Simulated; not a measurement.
# Cu4Sc4O8, PBE +U: a self-consistent calculation at fixed positions

Program: an electronic-structure code (development build), plane waves with its own PAW datasets. The cell matches entry 4000156 of the Crystallography Open Database, at 0.986 times its volume per atom.

## Input

Lengths are in Å, energies in eV and positions fractional. Keys for the starting density, mixing and convergence are left out.

```yaml
crystal:
  lattice:
    - [1.59990503, 2.77112151, 0.0]
    - [-1.59990503, 2.77112151, 11.33331591]
    - [3.19981005, 0.0, 11.33331591]
  atoms:
    - { symbol: Cu, position: [0.375, 0.2917, 0.9583] }
    - { symbol: Cu, position: [0.875, 0.7917, 0.4583] }
    - { symbol: Cu, position: [0.12495, 0.20835, 0.54165] }
    - { symbol: Cu, position: [0.62495, 0.70835, 0.04165] }
    - { symbol: Sc, position: [0.25, 0.75, 0.75] }
    - { symbol: Sc, position: [0.75, 0.25, 0.25] }
    - { symbol: Sc, position: [0.0, 0.0, 0.0] }
    - { symbol: Sc, position: [0.5, 0.5, 0.5] }
    - { symbol: O, position: [0.45536, 0.21134, 0.87794] }
    - { symbol: O, position: [0.95536, 0.71134, 0.37794] }
    - { symbol: O, position: [0.20531, 0.12799, 0.46129] }
    - { symbol: O, position: [0.70531, 0.62799, 0.96129] }
    - { symbol: O, position: [0.29464, 0.37206, 0.03866] }
    - { symbol: O, position: [0.79464, 0.87206, 0.53866] }
    - { symbol: O, position: [0.04469, 0.28871, 0.62201] }
    - { symbol: O, position: [0.54469, 0.78871, 0.12201] }
kpoints:
  mp_grid: { grid: [6, 4, 4], shift: [0.0, 0.5, 0.5] }
magnetization:
  spin_polarized: false
scf:
  occupations: { method: gaussian, width: 0.014 }
hamiltonian:
  pseudopotentials: { kind: paw }
  xc: pbe
  hubbard:
    projectors: all-electron-ortho-atomic
    sites: [{ species: Cu, l: d, u_eff: 4.05 }]
basis:
  ecutwfc: 420
```

## Result

- Free energy: -39599.1986 eV per cell, -2474.9499 eV per atom (its zero depends on the PAW datasets)
- Energy extrapolated to zero smearing: -39599.1986 eV per cell
- Valence electrons: 168
- k-points at the start of the run: 48
- Spin: not polarised

Electrons near each atom are the smooth valence density's integral over a sphere (radii in Å: Cu 1.40, Sc 1.40, O 0.95). The spheres may overlap, only waves up to 11 Å⁻¹ are summed, and the values aren't ionic charges.

| Atom | Electrons |
|---|---|
| Cu 1 | 19.08 |
| Cu 2 | 19.08 |
| Cu 3 | 19.08 |
| Cu 4 | 19.08 |
| Sc 5 | 10.05 |
| Sc 6 | 10.05 |
| Sc 7 | 10.04 |
| Sc 8 | 10.04 |
| O 9 | 5.79 |
| O 10 | 5.79 |
| O 11 | 5.79 |
| O 12 | 5.79 |
| O 13 | 5.79 |
| O 14 | 5.79 |
| O 15 | 5.79 |
| O 16 | 5.79 |

Eigenvalues of the Hubbard occupation matrices (for one spin):

- Cu 1 3d: 0.88 0.99 0.99 1.00 1.00
- Cu 2 3d: 0.88 0.99 0.99 1.00 1.00
- Cu 3 3d: 0.88 0.99 0.99 1.00 1.00
- Cu 4 3d: 0.88 0.99 0.99 1.00 1.00

Long-wave Fourier components of the smooth valence density, as its integral over the cell times exp(-iG·r), in electrons:

| h k l | d, Å | Re | Im |
|---|---|---|---|
| 0 2 2 | 5.667 | -14.2 | 0.00 |
| 0 4 4 | 2.833 | 59.5 | 0.00 |
| 1 1 0 | 2.771 | -21.7 | 0.00 |
| 1 0 1 | 2.771 | -21.7 | -0.01 |
| 0 1 -1 | 2.771 | -21.7 | 0.01 |
| 1 0 -1 | 2.692 | -63.2 | 0.00 |
| 1 2 1 | 2.692 | 63.2 | 0.00 |
| 1 -1 0 | 2.692 | 63.2 | 0.02 |
| 1 1 2 | 2.692 | -63.2 | -0.02 |
| 0 2 0 | 2.692 | -63.2 | 0.02 |
| 0 0 2 | 2.692 | 63.2 | 0.02 |
| 1 -1 -2 | 2.489 | 40.9 | 0.00 |
| 1 3 2 | 2.489 | 40.9 | 0.00 |
| 1 -2 -1 | 2.489 | 40.9 | 0.00 |

This state isn't known to be the ground state.
